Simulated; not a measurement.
# Bi3Tb3Pt3, a composed functional: a self-consistent calculation at fixed positions

Program: an electronic-structure code (development build), plane waves with its own PAW datasets. The cell is a slab in vacuum. It was generated, and needn't be a real material.

## Input

Lengths are in Å, energies in eV and positions fractional. Keys for the starting density, mixing and convergence are left out.

```yaml
crystal:
  lattice:
    - [3.993613, 0.0, 0.0]
    - [0.022853, -7.859583, 0.0]
    - [0.0, 0.0, 19.380636]
  atoms:
    - { symbol: Bi, position: [0.001352, 0.822705, 0.039533] }
    - { symbol: Bi, position: [0.014661, 0.326375, 0.227642] }
    - { symbol: Bi, position: [0.97559, 0.676513, 0.312297] }
    - { symbol: Tb, position: [0.524816, 0.645239, 0.162248] }
    - { symbol: Tb, position: [0.47839, 0.147984, 0.103942] }
    - { symbol: Tb, position: [0.482781, 0.021675, 0.314283] }
    - { symbol: Pt, position: [0.002718, 0.439343, 0.074566] }
    - { symbol: Pt, position: [0.999444, 0.934909, 0.187234] }
    - { symbol: Pt, position: [0.496473, 0.442176, 0.313194] }
kpoints:
  mp_grid: { grid: [5, 3, 1], shift: [0.0, 0.5, 0.0] }
magnetization:
  spin_polarized: false
scf:
  occupations: { method: cold, width: 0.2079 }
hamiltonian:
  pseudopotentials: { kind: paw }
  xc: { exchange: r2scan, correlation: pbe }
basis:
  ecutwfc: 500
```

## Result

- Free energy: -104685.5477 eV per cell, -11631.7275 eV per atom (its zero depends on the PAW datasets)
- Energy extrapolated to zero smearing: -104685.5102 eV per cell
- Valence electrons: 156
- k-points at the start of the run: 8
- Spin: not polarised

Electrons near each atom are the smooth valence density's integral over a sphere (radii in Å: Bi 1.40, Tb 1.40, Pt 1.40). The spheres may overlap, only waves up to 11 Å⁻¹ are summed, and the values aren't ionic charges.

| Atom | Electrons |
|---|---|
| Bi 1 | 12.80 |
| Bi 2 | 12.92 |
| Bi 3 | 12.95 |
| Tb 4 | 16.69 |
| Tb 5 | 16.67 |
| Tb 6 | 16.67 |
| Pt 7 | 16.88 |
| Pt 8 | 16.94 |
| Pt 9 | 17.04 |

Long-wave Fourier components of the smooth valence density, as the integral over the cell of the density times exp(-iG·r), in electrons:

| h k l | d, Å | Re | Im |
|---|---|---|---|
| 0 0 1 | 19.381 | 43.9 | -117 |
| 0 0 2 | 9.690 | -40.7 | -34.7 |
| 0 1 0 | 7.860 | -5.32 | 4.31 |
| 0 1 1 | 7.283 | 2.56 | 6.24 |
| 0 1 -1 | 7.283 | 0.04 | -2.60 |
| 0 0 3 | 6.460 | 11.3 | -6.76 |
| 0 1 2 | 6.104 | 0.14 | -2.01 |
| 0 1 -2 | 6.104 | 2.96 | 4.03 |
| 0 1 3 | 4.991 | -9.60 | 1.99 |
| 0 1 -3 | 4.991 | -3.87 | -0.42 |
| 0 0 4 | 4.845 | -11.5 | -39.6 |
| 0 1 4 | 4.124 | -10.0 | 12.8 |
| 0 1 -4 | 4.124 | 9.51 | -8.36 |
| 1 0 0 | 3.994 | 3.02 | -1.15 |

This state isn't known to be the ground state. Spin polarisation was switched off, and a magnetic state may lie much lower.
